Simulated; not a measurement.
# KNi2In9Co, r2SCAN: a self-consistent calculation at fixed positions

Program: an electronic-structure code (development build), plane waves with its own PAW datasets. The cell is a crystal's, with a point defect. It was generated, and needn't be a real material.

## Input

Lengths are in Å, energies in eV and positions fractional. Keys for the starting density, mixing and convergence are left out.

```yaml
crystal:
  lattice:
    - [4.413488, 7.533489, 0.029928]
    - [-4.585881, 7.63302, -0.215293]
    - [0.11821, -0.05159, 4.493414]
  atoms:
    - { symbol: K, position: [0.002275, 0.008814, 0.982677] }
    - { symbol: Ni, position: [0.327892, 0.337442, 0.005639] }
    - { symbol: Ni, position: [0.672247, 0.665885, 0.004081] }
    - { symbol: In, position: [0.207686, 0.208887, 0.509791] }
    - { symbol: In, position: [0.8137, 0.407646, 0.486045] }
    - { symbol: In, position: [0.575618, 0.213293, 0.487976] }
    - { symbol: In, position: [0.788548, 0.790993, 0.507] }
    - { symbol: In, position: [0.218517, 0.582959, 0.484847] }
    - { symbol: In, position: [0.416817, 0.796033, 0.499664] }
    - { symbol: In, position: [0.001505, 0.50536, 0.002713] }
    - { symbol: In, position: [0.489187, 0.503337, 0.97968] }
    - { symbol: In, position: [0.494473, 0.006957, 0.997018] }
    - { symbol: Co, position: [0.116508, 0.242007, 0.012312] }
kpoints:
  mp_grid: { grid: [3, 3, 4], shift: [0.5, 0.5, 0.0] }
magnetization:
  spin_polarized: false
scf:
  occupations: { method: cold, width: 0.1834 }
  lower_state_search: "off"
hamiltonian:
  pseudopotentials: { kind: paw }
  xc: r2scan
basis:
  ecutwfc: 500
```

## Result

- Free energy: -68868.9678 eV per cell, -5297.6129 eV per atom (its zero depends on the PAW datasets)
- Energy extrapolated to zero smearing: -68868.9763 eV per cell
- Valence electrons: 179
- k-points at the start of the run: 19
- Spin: not polarised

Electrons near each atom are the smooth valence density's integral over a sphere (radii in Å: K 1.40, Ni 1.38, In 1.40, Co 1.39). The spheres may overlap, only waves up to 11 Å⁻¹ are summed, and the values aren't ionic charges.

| Atom | Electrons |
|---|---|
| K 1 | 7.86 |
| Ni 2 | 17.77 |
| Ni 3 | 17.53 |
| In 4 | 11.69 |
| In 5 | 11.37 |
| In 6 | 11.39 |
| In 7 | 11.38 |
| In 8 | 11.43 |
| In 9 | 11.39 |
| In 10 | 11.96 |
| In 11 | 11.51 |
| In 12 | 11.47 |
| Co 13 | 17.33 |

Long-wave Fourier components of the smooth valence density, as its integral over the cell times exp(-iG·r), in electrons:

| h k l | d, Å | Re | Im |
|---|---|---|---|
| 0 1 0 | 7.806 | -28.7 | -17.1 |
| 1 0 0 | 7.660 | -15.7 | -13.4 |
| 1 1 0 | 7.580 | -40.9 | -12.5 |
| 1 -1 0 | 4.494 | 30.1 | 12.4 |
| 0 0 1 | 4.488 | 23.2 | -1.65 |
| 1 2 0 | 4.446 | 7.98 | 6.49 |
| 2 1 0 | 4.365 | 6.00 | -7.44 |
| 0 1 -1 | 3.992 | -10.2 | -15.6 |
| 1 0 1 | 3.930 | -1.08 | -10.5 |
| 0 2 0 | 3.903 | -18.7 | -2.14 |
| 1 1 -1 | 3.901 | -20.9 | -11.3 |
| 2 0 0 | 3.830 | -3.07 | -9.43 |
| 1 1 1 | 3.824 | -20.7 | -8.17 |
| 1 0 -1 | 3.816 | -0.29 | -8.82 |

This state isn't known to be the ground state.
